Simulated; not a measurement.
# Fe2Nb2O8, PBE +U: a self-consistent calculation at fixed positions

Program: an electronic-structure code (development build), plane waves with its own PAW datasets. The cell is strained, with displaced atoms. It was generated, and needn't be a real material.

## Input

Lengths are in Å, energies in eV and positions fractional. Keys for the starting density, mixing and convergence are left out.

```yaml
crystal:
  lattice:
    - [4.851761, 0.052086, -0.119428]
    - [0.058503, 5.489186, 0.093891]
    - [-0.115658, 0.077598, 4.406038]
  atoms:
    - { symbol: Fe, position: [0.291788, 0.681093, 0.504507], spin: 4.0 }
    - { symbol: Fe, position: [0.779902, 0.344194, 0.528461], spin: -4.0 }
    - { symbol: Nb, position: [0.250703, 0.193718, 0.027662], spin: 1.0 }
    - { symbol: Nb, position: [0.778636, 0.803071, 0.027762], spin: -1.0 }
    - { symbol: O, position: [0.940242, 0.079521, 0.769658] }
    - { symbol: O, position: [0.609878, 0.084447, 0.230239] }
    - { symbol: O, position: [0.105719, 0.909697, 0.235756] }
    - { symbol: O, position: [0.471048, 0.863358, 0.793052] }
    - { symbol: O, position: [0.464646, 0.359609, 0.733096] }
    - { symbol: O, position: [0.09996, 0.393476, 0.298219] }
    - { symbol: O, position: [0.546907, 0.631426, 0.227475] }
    - { symbol: O, position: [0.907843, 0.623076, 0.739787] }
kpoints:
  mp_grid: { grid: [4, 4, 4], shift: [0.5, 0.0, 0.5] }
magnetization:
  spin_polarized: true
scf:
  occupations: { method: gaussian, width: 0.0162 }
hamiltonian:
  pseudopotentials: { kind: paw }
  xc: pbe
  hubbard:
    projectors: all-electron-ortho-atomic
    sites: [{ species: Fe, l: d, u_eff: 4.31 }]
basis:
  ecutwfc: 420
```

## Result

- Free energy: -22602.0764 eV per cell, -1883.5064 eV per atom (its zero depends on the PAW datasets)
- Energy extrapolated to zero smearing: -22602.0764 eV per cell
- Valence electrons: 106
- k-points at the start of the run: 32
- Spin: collinear
- Total spin moment of the cell: about 0.0 μB

Electrons near each atom are the smooth valence density's integral over a sphere (radii in Å: Fe 1.40, Nb 1.40, O 0.95). The spheres may overlap, only waves up to 11 Å⁻¹ are summed, and the values aren't ionic charges. The spin moments are the program's own, from other spheres that don't overlap.

| Atom | Electrons | Spin moment, μB |
|---|---|---|
| Fe 1 | 16.35 | 3.68 |
| Fe 2 | 16.31 | -3.70 |
| Nb 3 | 12.34 | -0.01 |
| Nb 4 | 13.52 | 0.01 |
| O 5 | 5.83 | -0.11 |
| O 6 | 5.80 | -0.06 |
| O 7 | 5.93 | 0.08 |
| O 8 | 5.92 | 0.13 |
| O 9 | 5.83 | -0.06 |
| O 10 | 5.88 | -0.01 |
| O 11 | 5.98 | 0.07 |
| O 12 | 5.91 | -0.04 |

Long-wave Fourier components of the smooth valence density, as its integral over the cell times exp(-iG·r), in electrons:

| h k l | d, Å | Re | Im |
|---|---|---|---|
| 0 1 0 | 5.486 | -4.32 | 3.13 |
| 1 0 0 | 4.846 | -1.16 | 1.43 |
| 0 0 1 | 4.400 | -6.66 | -0.29 |
| 1 1 0 | 3.674 | 6.57 | -5.36 |
| 1 -1 0 | 3.591 | -3.53 | 3.91 |
| 0 1 1 | 3.493 | 21.6 | -1.61 |
| 0 1 -1 | 3.374 | 18.4 | 4.01 |
| 1 0 -1 | 3.344 | 5.24 | 0.95 |
| 1 0 1 | 3.177 | -5.56 | 1.05 |
| 1 -1 -1 | 2.870 | 25.7 | -1.61 |
| 1 1 -1 | 2.841 | -28.1 | 2.11 |
| 1 1 1 | 2.799 | -26.7 | 7.84 |
| 0 2 0 | 2.743 | -14.8 | 2.13 |
| 1 -1 1 | 2.702 | 32.4 | -5.17 |

This state isn't known to be the ground state.
